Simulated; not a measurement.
# O10Na3Re2, r2SCAN: a self-consistent calculation at fixed positions

Program: an electronic-structure code (development build), plane waves with its own PAW datasets. The cell is disordered. It was generated, and needn't be a real material.

## Input

Lengths are in Å, energies in eV and positions fractional. Keys for the starting density, mixing and convergence are left out.

```yaml
crystal:
  lattice:
    - [6.170619, -0.030146, -0.906612]
    - [-0.618389, 5.519712, 0.479734]
    - [-0.425127, 0.342437, 5.407873]
  atoms:
    - { symbol: O, position: [0.33391, 0.664046, 0.416052] }
    - { symbol: O, position: [0.105367, 0.450537, 0.44822] }
    - { symbol: O, position: [0.938823, 0.061128, 0.826182] }
    - { symbol: O, position: [0.668586, 0.04177, 0.305726] }
    - { symbol: Na, position: [0.332173, 0.260185, 0.023529] }
    - { symbol: Na, position: [0.817098, 0.470465, 0.067906] }
    - { symbol: O, position: [0.650762, 0.807923, 0.583279] }
    - { symbol: O, position: [0.694014, 0.063721, 0.975633] }
    - { symbol: O, position: [0.915094, 0.198478, 0.508456] }
    - { symbol: O, position: [0.495904, 0.54088, 0.705159] }
    - { symbol: Na, position: [0.174785, 0.759434, 0.802966] }
    - { symbol: Re, position: [0.002675, 0.935897, 0.262369] }
    - { symbol: Re, position: [0.474116, 0.150041, 0.578134] }
    - { symbol: O, position: [0.815605, 0.433061, 0.620498] }
    - { symbol: O, position: [0.572216, 0.783601, 0.886162] }
kpoints:
  mp_grid: { grid: [3, 4, 4], shift: [0.5, 0.0, 0.5] }
magnetization:
  spin_polarized: false
scf:
  occupations: { method: fermi_dirac, width: 0.0632 }
  lower_state_search: "off"
hamiltonian:
  pseudopotentials: { kind: paw }
  xc: r2scan
basis:
  ecutwfc: 500
```

## Result

- Free energy: -31869.8002 eV per cell, -2124.6533 eV per atom (its zero depends on the PAW datasets)
- Energy extrapolated to zero smearing: -31869.7193 eV per cell
- Valence electrons: 117
- k-points at the start of the run: 24
- Spin: not polarised

Electrons near each atom are the smooth valence density's integral over a sphere (radii in Å: O 0.95, Na 1.40, Re 1.40). The spheres may overlap, only waves up to 11 Å⁻¹ are summed, and the values aren't ionic charges.

| Atom | Electrons |
|---|---|
| O 1 | 5.37 |
| O 2 | 5.40 |
| O 3 | 5.43 |
| O 4 | 5.47 |
| Na 5 | 8.35 |
| Na 6 | 8.37 |
| O 7 | 5.38 |
| O 8 | 5.50 |
| O 9 | 5.43 |
| O 10 | 5.48 |
| Na 11 | 8.35 |
| Re 12 | 13.12 |
| Re 13 | 13.05 |
| O 14 | 5.39 |
| O 15 | 5.45 |

Long-wave Fourier components of the smooth valence density, as its integral over the cell times exp(-iG·r), in electrons:

| h k l | d, Å | Re | Im |
|---|---|---|---|
| 1 0 0 | 6.053 | -1.39 | 9.43 |
| 0 1 0 | 5.481 | 12.4 | -4.72 |
| 0 0 1 | 5.252 | -9.27 | 8.21 |
| 1 0 -1 | 4.448 | 2.81 | 17.3 |
| 1 -1 0 | 4.271 | -3.55 | 4.32 |
| 0 1 1 | 4.072 | -1.94 | -4.33 |
| 1 1 0 | 3.882 | 6.03 | 7.39 |
| 1 -1 -1 | 3.812 | 9.48 | -3.41 |
| 1 0 1 | 3.615 | 3.02 | -10.8 |
| 0 1 -1 | 3.563 | 4.76 | 7.12 |
| 1 1 -1 | 3.181 | -6.74 | -2.06 |
| 1 1 1 | 3.066 | 5.96 | 0.67 |
| 2 0 0 | 3.026 | 5.36 | 3.34 |
| 1 -1 1 | 2.971 | 7.28 | -10.9 |

This state isn't known to be the ground state.
